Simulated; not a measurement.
# Mn2As2O8, RPBE: a self-consistent calculation at fixed positions

Program: an electronic-structure code (development build), plane waves with its own PAW datasets. The cell is a known structure type with other elements put in, at an estimated volume. It was generated, and needn't be a real material.

## Input

Lengths are in Å, energies in eV and positions fractional. Keys for the starting density, mixing and convergence are left out.

```yaml
crystal:
  lattice:
    - [3.50574606, 3.50574606, 0.0]
    - [3.50574606, -3.50574606, 0.0]
    - [0.0, 0.0, -6.90984742]
  atoms:
    - { symbol: Mn, position: [0.183, 0.817, 0.75] }
    - { symbol: Mn, position: [0.817, 0.183, 0.25] }
    - { symbol: As, position: [0.327, 0.327, 0.0] }
    - { symbol: As, position: [0.673, 0.673, 0.5] }
    - { symbol: O, position: [0.635, 0.277, 0.035] }
    - { symbol: O, position: [0.365, 0.723, 0.535] }
    - { symbol: O, position: [0.277, 0.635, 0.965] }
    - { symbol: O, position: [0.723, 0.365, 0.465] }
    - { symbol: O, position: [0.233, 0.163, 0.818] }
    - { symbol: O, position: [0.767, 0.837, 0.318] }
    - { symbol: O, position: [0.163, 0.233, 0.182] }
    - { symbol: O, position: [0.837, 0.767, 0.682] }
kpoints:
  mp_grid: { grid: [4, 4, 3], shift: [0.0, 0.0, 0.5] }
magnetization:
  spin_polarized: false
scf:
  occupations: { method: gaussian, width: 0.0192 }
  lower_state_search: "off"
hamiltonian:
  pseudopotentials: { kind: paw }
  xc: rpbe
basis:
  ecutwfc: 420
```

## Result

- Free energy: -22073.0652 eV per cell, -1839.4221 eV per atom (its zero depends on the PAW datasets)
- Energy extrapolated to zero smearing: -22073.0652 eV per cell
- Valence electrons: 108
- k-points at the start of the run: 14
- Spin: not polarised

Electrons near each atom are the smooth valence density's integral over a sphere (radii in Å: Mn 1.40, As 1.40, O 0.95). The spheres may overlap, only waves up to 11 Å⁻¹ are summed, and the values aren't ionic charges.

| Atom | Electrons |
|---|---|
| Mn 1 | 15.97 |
| Mn 2 | 15.97 |
| As 3 | 18.91 |
| As 4 | 18.91 |
| O 5 | 6.01 |
| O 6 | 6.01 |
| O 7 | 6.01 |
| O 8 | 6.01 |
| O 9 | 6.01 |
| O 10 | 6.01 |
| O 11 | 6.01 |
| O 12 | 6.01 |

Long-wave Fourier components of the smooth valence density, as its integral over the cell times exp(-iG·r), in electrons:

| h k l | d, Å | Re | Im |
|---|---|---|---|
| 1 0 0 | 4.958 | -3.32 | 0.00 |
| 0 1 0 | 4.958 | -3.32 | 0.00 |
| 1 0 1 | 4.028 | 26.7 | -30.4 |
| 1 0 -1 | 4.028 | -26.7 | -30.4 |
| 0 1 1 | 4.028 | -26.7 | -30.4 |
| 0 1 -1 | 4.028 | 26.7 | -30.4 |
| 1 1 0 | 3.506 | 11.2 | 0.00 |
| 1 -1 0 | 3.506 | 11.8 | 0.00 |
| 0 0 2 | 3.455 | 3.83 | 0.00 |
| 1 1 1 | 3.126 | 0.00 | 21.2 |
| 1 1 -1 | 3.126 | 0.00 | 21.2 |
| 1 -1 1 | 3.126 | 19.7 | 0.00 |
| 1 -1 -1 | 3.126 | -19.7 | 0.00 |
| 0 1 2 | 2.835 | -27.1 | 0.85 |

This state isn't known to be the ground state.
